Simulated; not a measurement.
# Sm2Ge6O2, r2SCAN: a self-consistent calculation at fixed positions

Program: an electronic-structure code (development build), plane waves with its own PAW datasets. The cell is a slab in vacuum. It was generated, and needn't be a real material.

## Input

Lengths are in Å, energies in eV and positions fractional. Keys for the starting density, mixing and convergence are left out.

```yaml
crystal:
  lattice:
    - [6.100638, 0.0, 0.0]
    - [0.007349, -5.670773, 0.0]
    - [0.0, 0.0, 20.97382991]
  atoms:
    - { symbol: Sm, position: [0.233323, 0.733005, 0.4094769] }
    - { symbol: Sm, position: [0.233524, 0.253812, 0.58645917] }
    - { symbol: Ge, position: [0.762942, 0.247343, 0.59473305] }
    - { symbol: Ge, position: [0.474564, 0.813288, 0.54763167] }
    - { symbol: Ge, position: [0.447155, 0.237507, 0.45522791] }
    - { symbol: Ge, position: [0.778775, 0.751073, 0.40526695] }
    - { symbol: Ge, position: [0.029836, 0.293114, 0.45133635] }
    - { symbol: Ge, position: [0.000696, 0.778075, 0.55142989] }
    - { symbol: O, position: [0.73402, 0.973832, 0.49251308] }
    - { symbol: O, position: [0.740755, 0.543032, 0.49844451] }
kpoints:
  mp_grid: { grid: [3, 3, 1], shift: [0.0, 0.0, 0.0] }
magnetization:
  spin_polarized: false
scf:
  occupations: { method: methfessel_paxton, width: 0.2658 }
hamiltonian:
  pseudopotentials: { kind: paw }
  xc: r2scan
efield:
  axis: 3
  dipole_correction: true
basis:
  ecutwfc: 500
```

## Result

- Free energy: -43453.1614 eV per cell, -4345.3161 eV per atom (its zero depends on the PAW datasets)
- Energy extrapolated to zero smearing: -43453.1896 eV per cell
- Valence electrons: 128
- k-points at the start of the run: 5
- Spin: not polarised

Electrons near each atom are the smooth valence density's integral over a sphere (radii in Å: Sm 1.40, Ge 1.40, O 0.95). The spheres may overlap, only waves up to 11 Å⁻¹ are summed, and the values aren't ionic charges.

| Atom | Electrons |
|---|---|
| Sm 1 | 13.72 |
| Sm 2 | 13.74 |
| Ge 3 | 12.55 |
| Ge 4 | 12.68 |
| Ge 5 | 12.68 |
| Ge 6 | 12.68 |
| Ge 7 | 12.71 |
| Ge 8 | 12.59 |
| O 9 | 5.54 |
| O 10 | 5.47 |

Long-wave Fourier components of the smooth valence density, as its integral over the cell times exp(-iG·r), in electrons:

| h k l | d, Å | Re | Im |
|---|---|---|---|
| 0 0 1 | 20.974 | -115 | -0.21 |
| 0 0 2 | 10.487 | 79.5 | 0.24 |
| 0 0 3 | 6.991 | -35.0 | -0.06 |
| 1 0 0 | 6.101 | 5.80 | 1.27 |
| 1 0 1 | 5.858 | -5.87 | -2.02 |
| 1 0 -1 | 5.858 | -3.29 | -0.52 |
| 0 1 0 | 5.671 | 3.33 | 1.52 |
| 0 1 1 | 5.474 | 9.59 | 2.02 |
| 0 1 -1 | 5.474 | -16.2 | -4.53 |
| 1 0 2 | 5.273 | 3.50 | 2.71 |
| 1 0 -2 | 5.273 | -0.75 | 0.23 |
| 0 0 4 | 5.244 | -5.03 | -0.15 |
| 0 1 2 | 4.988 | -14.7 | -5.30 |
| 0 1 -2 | 4.988 | 21.0 | 6.53 |

This state isn't known to be the ground state.
